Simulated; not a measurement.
# K2CuO4, a composed functional: a self-consistent calculation at fixed positions

Program: an electronic-structure code (development build), plane waves with its own PAW datasets. The cell is a crystal's, with a point defect. It was generated, and needn't be a real material.

## Input

Lengths are in Å, energies in eV and positions fractional. Keys for the starting density, mixing and convergence are left out.

```yaml
crystal:
  lattice:
    - [4.282591, 0.016107, -0.007044]
    - [2.119641, -5.990789, -0.113434]
    - [0.008736, -0.1014, -5.405588]
  atoms:
    - { symbol: K, position: [0.301696, 0.380605, 0.746903] }
    - { symbol: K, position: [0.72672, 0.597144, 0.269681] }
    - { symbol: Cu, position: [0.927667, 0.064232, 0.25242] }
    - { symbol: O, position: [0.084422, 0.808111, 0.945236] }
    - { symbol: O, position: [0.88735, 0.234254, 0.49454] }
    - { symbol: O, position: [0.934811, 0.236426, 0.048177] }
    - { symbol: O, position: [0.141173, 0.764829, 0.51155] }
kpoints:
  mp_grid: { grid: [3, 2, 2], shift: [0, 0, 0] }
magnetization:
  spin_polarized: false
scf:
  occupations: { method: fermi_dirac, width: 0.098 }
hamiltonian:
  pseudopotentials: { kind: paw }
  xc: { exchange: pbesol, correlation: pbesol, exx: { coeff: 0.407 } }
basis:
  ecutwfc: 420
```

## Result

The hybrid ran on the mesh above. Its free energy and density were then corrected to a 5×3×4 mesh, by adding the change that a PBEsol run showed between the two meshes.

- Free energy: -11901.7341 eV per cell, -1700.2477 eV per atom (its zero depends on the PAW datasets)
- Valence electrons: 61
- k-points at the start of the run: 8
- Spin: not polarised

Electrons near each atom are the smooth valence density's integral over a sphere (radii in Å: K 1.40, Cu 1.40, O 0.95). The spheres may overlap, only waves up to 11 Å⁻¹ are summed, and the values aren't ionic charges.

| Atom | Electrons |
|---|---|
| K 1 | 7.86 |
| K 2 | 7.91 |
| Cu 3 | 20.21 |
| O 4 | 5.25 |
| O 5 | 5.60 |
| O 6 | 5.74 |
| O 7 | 5.29 |

Long-wave Fourier components of the smooth valence density, as its integral over the cell times exp(-iG·r), in electrons:

| h k l | d, Å | Re | Im |
|---|---|---|---|
| 0 1 0 | 5.996 | 8.04 | -8.08 |
| 0 0 1 | 5.403 | -1.94 | -16.5 |
| 0 1 1 | 4.090 | -0.45 | -14.1 |
| 1 0 0 | 4.043 | 27.7 | 6.17 |
| 1 1 0 | 4.024 | 24.9 | -1.32 |
| 0 1 -1 | 3.942 | 3.84 | 12.9 |
| 1 1 1 | 3.252 | -13.2 | -13.9 |
| 1 0 -1 | 3.251 | -17.5 | 13.6 |
| 1 0 1 | 3.223 | 19.9 | -14.7 |
| 1 1 -1 | 3.203 | 9.84 | 13.8 |
| 0 2 0 | 2.998 | -4.46 | -8.03 |
| 1 -1 0 | 2.933 | 9.37 | 10.0 |
| 1 2 0 | 2.911 | 12.5 | -2.65 |
| 0 0 2 | 2.701 | -7.62 | 1.28 |

This state isn't known to be the ground state.
